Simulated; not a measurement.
# Ga2Na2As4K4, PBE: a self-consistent calculation at fixed positions

Program: an electronic-structure code (development build), plane waves with its own PAW datasets. The cell is a slab in vacuum. It was generated, and needn't be a real material.

## Input

Lengths are in Å, energies in eV and positions fractional. Keys for the starting density, mixing and convergence are left out.

```yaml
crystal:
  lattice:
    - [6.758322, 0.0, 0.0]
    - [3.631517, 7.911217, 0.0]
    - [0.0, 0.0, 23.31367446]
  atoms:
    - { symbol: Ga, position: [0.573554, 0.862927, 0.43638121] }
    - { symbol: Ga, position: [0.633192, 0.742084, 0.56537812] }
    - { symbol: Na, position: [0.124757, 0.734058, 0.56718019] }
    - { symbol: Na, position: [0.052305, 0.885319, 0.42801608] }
    - { symbol: As, position: [0.640906, 0.145261, 0.39635229] }
    - { symbol: As, position: [0.567044, 0.507021, 0.60364771] }
    - { symbol: As, position: [0.88596, 0.650699, 0.48308139] }
    - { symbol: As, position: [0.279454, 0.988268, 0.51729533] }
    - { symbol: K, position: [0.462141, 0.509319, 0.45331184] }
    - { symbol: K, position: [0.671704, 0.153161, 0.55226135] }
    - { symbol: K, position: [0.075306, 0.309657, 0.40873166] }
    - { symbol: K, position: [0.06776, 0.353483, 0.57832323] }
kpoints:
  mp_grid: { grid: [3, 3, 1], shift: [0.5, 0.5, 0.0] }
magnetization:
  spin_polarized: false
scf:
  occupations: { method: fermi_dirac }
hamiltonian:
  pseudopotentials: { kind: paw }
  xc: pbe
basis:
  ecutwfc: 420
```

## Result

- Free energy: -36116.4933 eV per cell, -3009.7078 eV per atom (its zero depends on the PAW datasets)
- Energy extrapolated to zero smearing: -36116.3749 eV per cell
- Valence electrons: 140
- k-points at the start of the run: 5
- Spin: not polarised

Electrons near each atom are the smooth valence density's integral over a sphere (radii in Å: Ga 1.40, Na 1.40, As 1.40, K 1.40). The spheres may overlap, only waves up to 11 Å⁻¹ are summed, and the values aren't ionic charges.

| Atom | Electrons |
|---|---|
| Ga 1 | 11.87 |
| Ga 2 | 11.97 |
| Na 3 | 8.29 |
| Na 4 | 8.29 |
| As 5 | 13.80 |
| As 6 | 13.96 |
| As 7 | 14.14 |
| As 8 | 13.95 |
| K 9 | 7.85 |
| K 10 | 7.84 |
| K 11 | 7.82 |
| K 12 | 7.86 |

Long-wave Fourier components of the smooth valence density, as its integral over the cell times exp(-iG·r), in electrons:

| h k l | d, Å | Re | Im |
|---|---|---|---|
| 0 0 1 | 23.314 | -125 | -0.40 |
| 0 0 2 | 11.657 | 86.8 | 0.27 |
| 0 1 0 | 7.911 | 2.02 | 17.3 |
| 0 0 3 | 7.771 | -38.2 | 0.56 |
| 0 1 1 | 7.492 | -10.3 | -33.6 |
| 0 1 -1 | 7.492 | 4.09 | -3.62 |
| 0 1 2 | 6.546 | 16.3 | 44.2 |
| 0 1 -2 | 6.546 | -4.77 | -1.56 |
| 1 1 0 | 6.285 | -7.29 | -7.20 |
| 1 0 0 | 6.142 | -15.8 | 15.7 |
| 1 1 1 | 6.069 | 20.1 | 13.0 |
| 1 1 -1 | 6.069 | -2.47 | 2.11 |
| 1 0 1 | 5.939 | 14.7 | -15.7 |
| 1 0 -1 | 5.939 | 10.2 | -9.39 |

This state isn't known to be the ground state.
